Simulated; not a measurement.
# V2N6Ca6, LDA: a self-consistent calculation at fixed positions

Program: an electronic-structure code (development build), plane waves with its own PAW datasets. The cell is strained, with displaced atoms. It was generated, and needn't be a real material.

## Input

Lengths are in Å, energies in eV and positions fractional. Keys for the starting density, mixing and convergence are left out.

```yaml
crystal:
  lattice:
    - [4.269254, 5.167846, -0.025989]
    - [4.256216, -5.157115, 0.091727]
    - [-0.038963, 0.057429, -4.99451]
  atoms:
    - { symbol: V, position: [0.303541, 0.700981, 0.749406] }
    - { symbol: V, position: [0.691981, 0.304022, 0.244273] }
    - { symbol: "N", position: [0.126821, 0.87677, 0.756815] }
    - { symbol: "N", position: [0.873063, 0.121374, 0.252071] }
    - { symbol: "N", position: [0.184834, 0.438075, 0.743749] }
    - { symbol: "N", position: [0.811919, 0.570876, 0.249399] }
    - { symbol: "N", position: [0.431924, 0.183265, 0.241731] }
    - { symbol: "N", position: [0.570297, 0.815734, 0.750056] }
    - { symbol: Ca, position: [0.104748, 0.896448, 0.250744] }
    - { symbol: Ca, position: [0.887579, 0.108434, 0.750325] }
    - { symbol: Ca, position: [0.599439, 0.828002, 0.244968] }
    - { symbol: Ca, position: [0.404257, 0.172526, 0.743197] }
    - { symbol: Ca, position: [0.828628, 0.597892, 0.751193] }
    - { symbol: Ca, position: [0.168245, 0.39824, 0.248589] }
kpoints:
  mp_grid: { grid: [3, 3, 4], shift: [0.5, 0.0, 0.0] }
magnetization:
  spin_polarized: false
scf:
  occupations: { method: fermi_dirac }
  lower_state_search: "off"
hamiltonian:
  pseudopotentials: { kind: paw }
  xc: lda
basis:
  ecutwfc: 420
```

## Result

- Free energy: -18616.4867 eV per cell, -1329.7491 eV per atom (its zero depends on the PAW datasets)
- Energy extrapolated to zero smearing: -18616.4723 eV per cell
- Valence electrons: 116
- k-points at the start of the run: 19
- Spin: not polarised

Electrons near each atom are the smooth valence density's integral over a sphere (radii in Å: V 1.40, N 1.02, Ca 1.40). The spheres may overlap, only waves up to 11 Å⁻¹ are summed, and the values aren't ionic charges.

| Atom | Electrons |
|---|---|
| V 1 | 13.53 |
| V 2 | 13.43 |
| N 3 | 4.88 |
| N 4 | 4.85 |
| N 5 | 4.83 |
| N 6 | 4.82 |
| N 7 | 4.85 |
| N 8 | 4.83 |
| Ca 9 | 8.63 |
| Ca 10 | 8.61 |
| Ca 11 | 8.63 |
| Ca 12 | 8.61 |
| Ca 13 | 8.61 |
| Ca 14 | 8.60 |

Long-wave Fourier components of the smooth valence density, as its integral over the cell times exp(-iG·r), in electrons:

| h k l | d, Å | Re | Im |
|---|---|---|---|
| 1 0 0 | 6.582 | 1.24 | 0.56 |
| 0 1 0 | 6.564 | 2.19 | 0.05 |
| 1 -1 0 | 5.161 | -9.40 | -0.38 |
| 0 0 1 | 4.993 | 0.59 | -0.01 |
| 1 1 0 | 4.262 | 4.73 | 0.16 |
| 0 1 -1 | 4.026 | 16.2 | 0.20 |
| 1 0 1 | 3.983 | 15.6 | 0.52 |
| 1 0 -1 | 3.973 | -15.9 | 0.67 |
| 0 1 1 | 3.924 | -15.9 | -0.04 |
| 1 -1 1 | 3.631 | -6.64 | -1.60 |
| 1 -1 -1 | 3.548 | 6.10 | 0.95 |
| 2 0 0 | 3.291 | -14.1 | -0.67 |
| 0 2 0 | 3.282 | -14.1 | 0.17 |
| 1 1 -1 | 3.267 | 0.32 | -0.44 |

This state isn't known to be the ground state.
